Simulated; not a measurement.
# Cs2Ca2Mn2Te6, r2SCAN: a self-consistent calculation at fixed positions

Program: an electronic-structure code (development build), plane waves with its own PAW datasets. The cell is a known structure type with other elements put in, then strained and with its atoms displaced. It was generated, and needn't be a real material.

## Input

Lengths are in Å, energies in eV and positions fractional. Keys for the starting density, mixing and convergence are left out.

```yaml
crystal:
  lattice:
    - [4.27955, 0.012532, -0.000154]
    - [2.116389, -7.977866, -0.001086]
    - [0.000403, -0.001417, -11.148694]
  atoms:
    - { symbol: Cs, position: [0.762546, 0.510158, 0.235983] }
    - { symbol: Cs, position: [0.241407, 0.504589, 0.747778] }
    - { symbol: Ca, position: [0.99856, 0.9951, 0.517492] }
    - { symbol: Ca, position: [0.991678, 0.991597, 0.002258] }
    - { symbol: Mn, position: [0.44404, 0.084149, 0.25659] }
    - { symbol: Mn, position: [0.552181, 0.925985, 0.748417] }
    - { symbol: Te, position: [0.340849, 0.261898, 0.474817] }
    - { symbol: Te, position: [0.608419, 0.768734, 0.941919] }
    - { symbol: Te, position: [0.615059, 0.7479, 0.553358] }
    - { symbol: Te, position: [0.367387, 0.255334, 0.044819] }
    - { symbol: Te, position: [0.073588, 0.876091, 0.250648] }
    - { symbol: Te, position: [0.920504, 0.151482, 0.752997] }
kpoints:
  mp_grid: { grid: [4, 3, 2], shift: [0.5, 0.5, 0.5] }
magnetization:
  spin_polarized: false
scf:
  occupations: { method: fermi_dirac, width: 0.0155 }
  lower_state_search: "off"
hamiltonian:
  pseudopotentials: { kind: paw }
  xc: r2scan
basis:
  ecutwfc: 500
```

## Result

- Free energy: -64798.3655 eV per cell, -5399.8638 eV per atom (its zero depends on the PAW datasets)
- Energy extrapolated to zero smearing: -64798.3652 eV per cell
- Valence electrons: 164
- k-points at the start of the run: 12
- Spin: not polarised

Electrons near each atom are the smooth valence density's integral over a sphere (radii in Å: Cs 1.40, Ca 1.40, Mn 1.40, Te 1.40). The spheres may overlap, only waves up to 11 Å⁻¹ are summed, and the values aren't ionic charges.

| Atom | Electrons |
|---|---|
| Cs 1 | 6.71 |
| Cs 2 | 6.72 |
| Ca 3 | 8.58 |
| Ca 4 | 8.62 |
| Mn 5 | 14.11 |
| Mn 6 | 14.29 |
| Te 7 | 14.16 |
| Te 8 | 14.31 |
| Te 9 | 14.25 |
| Te 10 | 14.19 |
| Te 11 | 14.21 |
| Te 12 | 14.19 |

Long-wave Fourier components of the smooth valence density, as its integral over the cell times exp(-iG·r), in electrons:

| h k l | d, Å | Re | Im |
|---|---|---|---|
| 0 0 1 | 11.149 | -0.45 | 4.79 |
| 0 1 0 | 7.984 | 46.6 | -1.08 |
| 0 1 1 | 6.492 | -5.92 | 0.47 |
| 0 1 -1 | 6.490 | 8.66 | 0.12 |
| 0 0 2 | 5.574 | -4.77 | -4.23 |
| 0 1 2 | 4.571 | -15.4 | 0.05 |
| 0 1 -2 | 4.570 | -10.9 | -2.51 |
| 1 0 0 | 4.140 | -19.7 | -2.90 |
| 1 1 0 | 4.128 | -23.0 | -1.82 |
| 0 2 0 | 3.992 | -13.7 | 5.04 |
| 1 0 1 | 3.881 | -19.1 | -0.70 |
| 1 0 -1 | 3.881 | 17.7 | 4.61 |
| 1 1 1 | 3.871 | 13.5 | 0.27 |
| 1 1 -1 | 3.871 | -11.1 | 2.56 |

This state isn't known to be the ground state.
